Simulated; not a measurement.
# Nb, PBE: a self-consistent calculation at fixed positions

Program: an electronic-structure code (development build), plane waves with its own PAW datasets. The system is an isolated atom, molecule or cluster in a periodic box.

## Input

Lengths are in Å, energies in eV and positions fractional. Keys for the starting density, mixing and convergence are left out.

```yaml
crystal:
  lattice:
    - [10.900907, 0.0, 0.0]
    - [0.0, 10.055286, 0.0]
    - [0.0, 0.0, 10.938126]
  atoms:
    - { symbol: Nb, position: [0.677923, 0.061931, 0.427971] }
kpoints:
  mp_grid: { grid: [1, 1, 1], shift: [0.0, 0.0, 0.0] }
magnetization:
  spin_polarized: false
scf:
  occupations: { method: fermi_dirac }
  lower_state_search: "off"
hamiltonian:
  pseudopotentials: { kind: paw }
  xc: pbe
basis:
  ecutwfc: 420
```

## Result

- Free energy: -4543.3022 eV per cell, -4543.3022 eV per atom (its zero depends on the PAW datasets)
- Energy extrapolated to zero smearing: -4542.9517 eV per cell
- Valence electrons: 13
- k-points at the start of the run: 1
- Spin: not polarised

Electrons near each atom are the smooth valence density's integral over a sphere (radii in Å: Nb 1.40). The spheres may overlap, only waves up to 11 Å⁻¹ are summed, and the values aren't ionic charges.

| Atom | Electrons |
|---|---|
| Nb 1 | 10.82 |

Long-wave Fourier components of the smooth valence density, as its integral over the cell times exp(-iG·r), in electrons:

| h k l | d, Å | Re | Im |
|---|---|---|---|
| 0 0 1 | 10.938 | -10.9 | -5.32 |
| 1 0 0 | 10.901 | -5.32 | 10.9 |
| 0 1 0 | 10.055 | 11.1 | -4.56 |
| 1 0 1 | 7.721 | 8.99 | -7.05 |
| 1 0 -1 | 7.721 | 0.00 | -11.4 |
| 0 1 1 | 7.403 | -11.3 | -0.72 |
| 0 1 -1 | 7.403 | -7.53 | 8.43 |
| 1 1 0 | 7.391 | -0.72 | 11.3 |
| 1 -1 0 | 7.391 | -8.43 | 7.53 |
| 1 1 1 | 6.124 | 5.27 | -9.28 |
| 1 1 -1 | 6.124 | -4.05 | -9.87 |
| 1 -1 1 | 6.124 | 10.3 | -2.91 |
| 1 -1 -1 | 6.124 | 4.05 | -9.87 |
| 0 0 2 | 5.469 | 6.31 | 8.03 |

This state isn't known to be the ground state.
